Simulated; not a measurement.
# H2F2O8, PBE: a self-consistent calculation at fixed positions

Program: an electronic-structure code (development build), plane waves with its own PAW datasets. The cell is a known structure type with other elements put in, at an estimated volume. It was generated, and needn't be a real material.

## Input

Lengths are in Å, energies in eV and positions fractional. Keys for the starting density, mixing and convergence are left out.

```yaml
crystal:
  lattice:
    - [4.470408, 0.0, 0.0]
    - [-0.115869, 4.515174, 0.0]
    - [0.0, 0.0, 5.21844]
  atoms:
    - { symbol: H, position: [0.0, 0.25, 0.1784] }
    - { symbol: H, position: [0.0, 0.75, 0.8216] }
    - { symbol: F, position: [0.5, 0.75, 0.302] }
    - { symbol: F, position: [0.5, 0.25, 0.698] }
    - { symbol: O, position: [0.189, 0.454, 0.901] }
    - { symbol: O, position: [0.811, 0.046, 0.901] }
    - { symbol: O, position: [0.811, 0.546, 0.099] }
    - { symbol: O, position: [0.189, 0.954, 0.099] }
    - { symbol: O, position: [0.25, 0.393, 0.36] }
    - { symbol: O, position: [0.75, 0.107, 0.36] }
    - { symbol: O, position: [0.75, 0.607, 0.64] }
    - { symbol: O, position: [0.25, 0.893, 0.64] }
kpoints:
  mp_grid: { grid: [4, 4, 4], shift: [0.0, 0.0, 0.0] }
magnetization:
  spin_polarized: false
scf:
  occupations: { method: tetrahedron }
  lower_state_search: "off"
hamiltonian:
  pseudopotentials: { kind: paw }
  xc: pbe
basis:
  ecutwfc: 420
```

## Result

- Free energy: -6141.1285 eV per cell, -511.7607 eV per atom (its zero depends on the PAW datasets)
- Valence electrons: 64
- k-points at the start of the run: 30
- Spin: not polarised

Electrons near each atom are the smooth valence density's integral over a sphere (radii in Å: H 0.66, F 0.96, O 0.95). The spheres may overlap, only waves up to 11 Å⁻¹ are summed, and the values aren't ionic charges.

| Atom | Electrons |
|---|---|
| H 1 | 0.45 |
| H 2 | 0.45 |
| F 3 | 6.39 |
| F 4 | 6.39 |
| O 5 | 5.14 |
| O 6 | 5.14 |
| O 7 | 5.14 |
| O 8 | 5.14 |
| O 9 | 5.13 |
| O 10 | 5.13 |
| O 11 | 5.13 |
| O 12 | 5.13 |

Long-wave Fourier components of the smooth valence density, as its integral over the cell times exp(-iG·r), in electrons:

| h k l | d, Å | Re | Im |
|---|---|---|---|
| 0 0 1 | 5.218 | 0.28 | 0.00 |
| 1 0 0 | 4.469 | -3.25 | 0.00 |
| 0 1 1 | 3.414 | 3.84 | 0.00 |
| 0 1 -1 | 3.414 | -3.84 | 0.00 |
| 1 0 1 | 3.394 | 9.46 | 0.00 |
| 1 0 -1 | 3.394 | 9.46 | 0.00 |
| 1 -1 1 | 2.739 | 10.5 | 0.00 |
| 1 -1 -1 | 2.739 | -10.5 | 0.00 |
| 1 1 1 | 2.688 | -7.68 | 0.00 |
| 1 1 -1 | 2.688 | 7.68 | 0.00 |
| 0 0 2 | 2.609 | -6.12 | 0.00 |
| 0 1 2 | 2.259 | 5.85 | 0.00 |
| 0 1 -2 | 2.259 | -5.85 | 0.00 |
| 0 2 0 | 2.258 | 4.53 | 0.00 |

This state isn't known to be the ground state.
